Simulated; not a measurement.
# Se10La4, a composed functional: a self-consistent calculation at fixed positions

Program: an electronic-structure code (development build), plane waves with its own PAW datasets. The cell is a known structure type with other elements put in, at an estimated volume, with no exact symmetry. It was generated, and needn't be a real material.

## Input

Lengths are in Å, energies in eV and positions fractional. Keys for the starting density, mixing and convergence are left out.

```yaml
crystal:
  lattice:
    - [7.5351892, 0.10837251, 0.13548177]
    - [0.05835435, 4.08732235, -0.07729627]
    - [-0.12752003, -0.24924256, 12.83414797]
  atoms:
    - { symbol: Se, position: [0.350797, 0.243631, 0.883369] }
    - { symbol: Se, position: [0.655021, 0.754961, 0.116264] }
    - { symbol: Se, position: [0.853469, 0.247009, 0.929701] }
    - { symbol: Se, position: [0.147899, 0.748597, 0.073521] }
    - { symbol: La, position: [0.920494, 0.24684, 0.158877] }
    - { symbol: La, position: [0.080868, 0.762893, 0.838724] }
    - { symbol: La, position: [0.430916, 0.231022, 0.662285] }
    - { symbol: La, position: [0.575989, 0.75229, 0.336156] }
    - { symbol: Se, position: [0.323147, 0.250414, 0.268153] }
    - { symbol: Se, position: [0.679572, 0.752548, 0.734219] }
    - { symbol: Se, position: [0.045902, 0.247834, 0.673419] }
    - { symbol: Se, position: [0.966102, 0.755324, 0.325859] }
    - { symbol: Se, position: [0.682947, 0.26306, 0.483765] }
    - { symbol: Se, position: [0.322959, 0.754706, 0.504483] }
kpoints:
  mp_grid: { grid: [3, 5, 2], shift: [0.0, 0.5, 0.0] }
magnetization:
  spin_polarized: false
scf:
  occupations: { method: fermi_dirac, width: 0.0183 }
  lower_state_search: "off"
hamiltonian:
  pseudopotentials: { kind: paw }
  xc: { exchange: pbe, correlation: none }
basis:
  ecutwfc: 420
```

## Result

- Free energy: -78907.3356 eV per cell, -5636.2383 eV per atom (its zero depends on the PAW datasets)
- Energy extrapolated to zero smearing: -78907.3259 eV per cell
- Valence electrons: 204
- k-points at the start of the run: 16
- Spin: not polarised

Electrons near each atom are the smooth valence density's integral over a sphere (radii in Å: Se 1.40, La 1.40). The spheres may overlap, only waves up to 11 Å⁻¹ are summed, and the values aren't ionic charges.

| Atom | Electrons |
|---|---|
| Se 1 | 14.96 |
| Se 2 | 14.99 |
| Se 3 | 14.92 |
| Se 4 | 14.91 |
| La 5 | 8.30 |
| La 6 | 8.29 |
| La 7 | 8.29 |
| La 8 | 8.31 |
| Se 9 | 14.85 |
| Se 10 | 14.86 |
| Se 11 | 14.96 |
| Se 12 | 14.92 |
| Se 13 | 14.94 |
| Se 14 | 14.93 |

Long-wave Fourier components of the smooth valence density, as its integral over the cell times exp(-iG·r), in electrons:

| h k l | d, Å | Re | Im |
|---|---|---|---|
| 0 0 1 | 12.827 | 2.82 | -1.38 |
| 1 0 0 | 7.534 | 3.55 | -0.21 |
| 1 0 1 | 6.521 | 20.9 | 0.57 |
| 1 0 -1 | 6.471 | 18.7 | 0.78 |
| 0 0 2 | 6.414 | -10.1 | 1.93 |
| 1 0 2 | 4.905 | -3.85 | -0.71 |
| 1 0 -2 | 4.862 | -8.31 | 2.04 |
| 0 0 3 | 4.276 | -1.08 | -3.18 |
| 0 1 0 | 4.084 | 2.60 | 0.06 |
| 0 1 -1 | 3.936 | -22.8 | -1.19 |
| 0 1 1 | 3.849 | 24.7 | 1.15 |
| 2 0 0 | 3.767 | -11.5 | -0.80 |
| 1 0 3 | 3.733 | 45.3 | 0.21 |
| 1 0 -3 | 3.704 | 0.00 | -0.82 |

This state isn't known to be the ground state.
